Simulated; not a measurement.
# ScC, a composed functional: a self-consistent calculation at fixed positions

Program: an electronic-structure code (development build), plane waves with its own PAW datasets. The cell is a known structure type with other elements put in, at an estimated volume. It was generated, and needn't be a real material.

## Input

Lengths are in Å, energies in eV and positions fractional. Keys for the starting density, mixing and convergence are left out.

```yaml
crystal:
  lattice:
    - [0.0, 2.310034, 2.310034]
    - [2.310034, 0.0, 2.310034]
    - [2.310034, 2.310034, 0.0]
  atoms:
    - { symbol: Sc, position: [0.0, 0.0, 0.0] }
    - { symbol: C, position: [0.5, 0.5, 0.5] }
kpoints:
  mp_grid: { grid: [4, 4, 4], shift: [0, 0, 0] }
magnetization:
  spin_polarized: false
scf:
  occupations: { method: fermi_dirac }
hamiltonian:
  pseudopotentials: { kind: paw }
  xc: { exchange: pbesol, correlation: pbesol, exx: { coeff: 0.149 } }
basis:
  ecutwfc: 420
```

## Result

The hybrid ran on the mesh above. Its free energy and density were then corrected to a 7×7×7 mesh, by adding the change that a PBEsol run showed between the two meshes.

- Free energy: -2363.5218 eV per cell, -1181.7609 eV per atom (its zero depends on the PAW datasets)
- Valence electrons: 15
- k-points at the start of the run: 8
- Spin: not polarised

Electrons near each atom are the smooth valence density's integral over a sphere (radii in Å: Sc 1.40, C 1.06). The spheres may overlap, only waves up to 11 Å⁻¹ are summed, and the values aren't ionic charges.

| Atom | Electrons |
|---|---|
| Sc 1 | 9.95 |
| C 2 | 3.66 |

Long-wave Fourier components of the smooth valence density, as its integral over the cell times exp(-iG·r), in electrons:

| h k l | d, Å | Re | Im |
|---|---|---|---|
| 0 0 1 | 2.667 | 3.63 | 0.00 |
| 0 1 0 | 2.667 | 3.63 | 0.00 |
| 1 0 0 | 2.667 | 3.63 | 0.00 |
| 1 1 1 | 2.667 | 3.63 | 0.00 |
| 0 1 1 | 2.310 | 6.49 | 0.00 |
| 1 0 1 | 2.310 | 6.49 | 0.00 |
| 1 1 0 | 2.310 | 6.49 | 0.00 |
| 1 2 1 | 1.633 | 3.46 | 0.00 |
| 2 1 1 | 1.633 | 3.46 | 0.00 |
| 0 1 -1 | 1.633 | 3.46 | 0.00 |
| 1 0 -1 | 1.633 | 3.46 | 0.00 |
| 1 1 2 | 1.633 | 3.46 | 0.00 |
| 1 -1 0 | 1.633 | 3.46 | 0.00 |
| 0 1 2 | 1.393 | 1.70 | 0.00 |

This state isn't known to be the ground state.
